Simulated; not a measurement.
# Ge2Cu2Yb2, r2SCAN: a self-consistent calculation at fixed positions

Program: an electronic-structure code (development build), plane waves with its own PAW datasets. The cell is a crystal's, with a point defect. It was generated, and needn't be a real material.

## Input

Lengths are in Å, energies in eV and positions fractional. Keys for the starting density, mixing and convergence are left out.

```yaml
crystal:
  lattice:
    - [2.061366, 3.611491, 0.015965]
    - [-2.089983, 3.628012, 0.035726]
    - [-0.033012, 0.049855, 7.131715]
  atoms:
    - { symbol: Ge, position: [0.33929, 0.321535, 0.7157] }
    - { symbol: Cu, position: [0.684951, 0.646517, 0.20099] }
    - { symbol: Yb, position: [0.009359, 0.020713, 0.0071] }
    - { symbol: Yb, position: [0.987606, 0.996886, 0.493587] }
    - { symbol: Cu, position: [0.327803, 0.357471, 0.287616] }
    - { symbol: Ge, position: [0.659294, 0.64804, 0.780422] }
kpoints:
  mp_grid: { grid: [5, 5, 3], shift: [0.5, 0.5, 0.0] }
magnetization:
  spin_polarized: false
scf:
  occupations: { method: gaussian, width: 0.2002 }
  lower_state_search: standard
hamiltonian:
  pseudopotentials: { kind: paw }
  xc: r2scan
basis:
  ecutwfc: 500
```

## Result

- Free energy: -49481.3157 eV per cell, -8246.8859 eV per atom (its zero depends on the PAW datasets)
- Energy extrapolated to zero smearing: -49481.2663 eV per cell
- Valence electrons: 114
- k-points at the start of the run: 38
- Spin: not polarised

Electrons near each atom are the smooth valence density's integral over a sphere (radii in Å: Ge 1.40, Cu 1.40, Yb 1.40). The spheres may overlap, only waves up to 11 Å⁻¹ are summed, and the values aren't ionic charges.

| Atom | Electrons |
|---|---|
| Ge 1 | 13.31 |
| Cu 2 | 18.70 |
| Yb 3 | 22.20 |
| Yb 4 | 22.17 |
| Cu 5 | 18.65 |
| Ge 6 | 13.33 |

Long-wave Fourier components of the smooth valence density, as the integral over the cell of the density times exp(-iG·r), in electrons:

| h k l | d, Å | Re | Im |
|---|---|---|---|
| 0 0 1 | 7.131 | 0.93 | -11.3 |
| 1 1 0 | 3.619 | 12.5 | -1.88 |
| 0 1 0 | 3.613 | 5.68 | -2.84 |
| 1 0 0 | 3.589 | 11.0 | 0.84 |
| 0 0 2 | 3.566 | -10.2 | -2.55 |
| 1 1 1 | 3.246 | 1.21 | -13.2 |
| 0 1 1 | 3.243 | -0.07 | 13.6 |
| 1 1 -1 | 3.209 | -2.38 | -18.4 |
| 1 0 -1 | 3.207 | -0.28 | 7.87 |
| 1 0 1 | 3.204 | 0.24 | 8.93 |
| 0 1 -1 | 3.204 | -1.77 | 1.09 |
| 1 1 2 | 2.558 | 39.8 | 0.17 |
| 0 1 2 | 2.557 | 56.6 | 0.03 |
| 1 0 -2 | 2.531 | 41.2 | 0.40 |

This state isn't known to be the ground state.
